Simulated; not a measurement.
# Cu8Ba2S6, PBE: a self-consistent calculation at fixed positions

Program: an electronic-structure code (development build), plane waves with its own PAW datasets. The cell is strained, with displaced atoms. It was generated, and needn't be a real material.

## Input

Lengths are in Å, energies in eV and positions fractional. Keys for the starting density, mixing and convergence are left out.

```yaml
crystal:
  lattice:
    - [3.990795, -0.017258, 0.001127]
    - [2.024875, -6.866727, -0.004653]
    - [-0.002881, -0.007806, -10.213918]
  atoms:
    - { symbol: Cu, position: [0.123362, 0.760721, 0.467502] }
    - { symbol: Cu, position: [0.892591, 0.22454, 0.972856] }
    - { symbol: Cu, position: [0.86712, 0.235541, 0.530954] }
    - { symbol: Cu, position: [0.090649, 0.788088, 0.03763] }
    - { symbol: Ba, position: [0.239578, 0.527878, 0.757435] }
    - { symbol: Ba, position: [0.744923, 0.477181, 0.245129] }
    - { symbol: S, position: [0.070998, 0.863885, 0.260948] }
    - { symbol: S, position: [0.93251, 0.126401, 0.735201] }
    - { symbol: S, position: [0.664818, 0.701776, 0.566352] }
    - { symbol: S, position: [0.37449, 0.29524, 0.052207] }
    - { symbol: S, position: [0.362195, 0.28352, 0.454574] }
    - { symbol: S, position: [0.6671, 0.695955, 0.9324] }
    - { symbol: Cu, position: [0.499333, 0.007497, 0.625681] }
    - { symbol: Cu, position: [0.453476, 0.993572, 0.128156] }
    - { symbol: Cu, position: [0.51285, 0.983333, 0.367282] }
    - { symbol: Cu, position: [0.511339, 0.015248, 0.875791] }
kpoints:
  mp_grid: { grid: [5, 3, 2], shift: [0.0, 0.5, 0.5] }
magnetization:
  spin_polarized: false
scf:
  occupations: { method: fermi_dirac }
  lower_state_search: "off"
hamiltonian:
  pseudopotentials: { kind: paw }
  xc: pbe
basis:
  ecutwfc: 420
```

## Result

- Free energy: -70322.3341 eV per cell, -4395.1459 eV per atom (its zero depends on the PAW datasets)
- Energy extrapolated to zero smearing: -70322.3311 eV per cell
- Valence electrons: 208
- k-points at the start of the run: 15
- Spin: not polarised

Electrons near each atom are the smooth valence density's integral over a sphere (radii in Å: Cu 1.40, Ba 1.40, S 1.32). The spheres may overlap, only waves up to 11 Å⁻¹ are summed, and the values aren't ionic charges.

| Atom | Electrons |
|---|---|
| Cu 1 | 18.83 |
| Cu 2 | 18.81 |
| Cu 3 | 19.04 |
| Cu 4 | 18.66 |
| Ba 5 | 7.43 |
| Ba 6 | 7.38 |
| S 7 | 5.51 |
| S 8 | 5.49 |
| S 9 | 5.55 |
| S 10 | 5.59 |
| S 11 | 5.63 |
| S 12 | 5.49 |
| Cu 13 | 18.81 |
| Cu 14 | 18.70 |
| Cu 15 | 18.73 |
| Cu 16 | 18.64 |

Long-wave Fourier components of the smooth valence density, as its integral over the cell times exp(-iG·r), in electrons:

| h k l | d, Å | Re | Im |
|---|---|---|---|
| 0 0 1 | 10.214 | 0.13 | -1.03 |
| 0 1 0 | 6.858 | 67.0 | 0.06 |
| 0 1 1 | 5.698 | 18.6 | -3.20 |
| 0 1 -1 | 5.690 | -12.5 | -0.11 |
| 0 0 2 | 5.107 | 52.2 | -2.11 |
| 0 1 2 | 4.099 | 6.60 | -4.35 |
| 0 1 -2 | 4.093 | 9.65 | -1.50 |
| 1 1 0 | 3.841 | -15.4 | -0.12 |
| 1 0 0 | 3.823 | -17.0 | 0.69 |
| 1 1 -1 | 3.595 | -0.37 | -1.13 |
| 1 1 1 | 3.595 | -1.46 | -3.76 |
| 1 0 -1 | 3.582 | 12.0 | -1.74 |
| 1 0 1 | 3.579 | -5.91 | -2.75 |
| 0 2 0 | 3.429 | -1.02 | 0.47 |

This state isn't known to be the ground state.
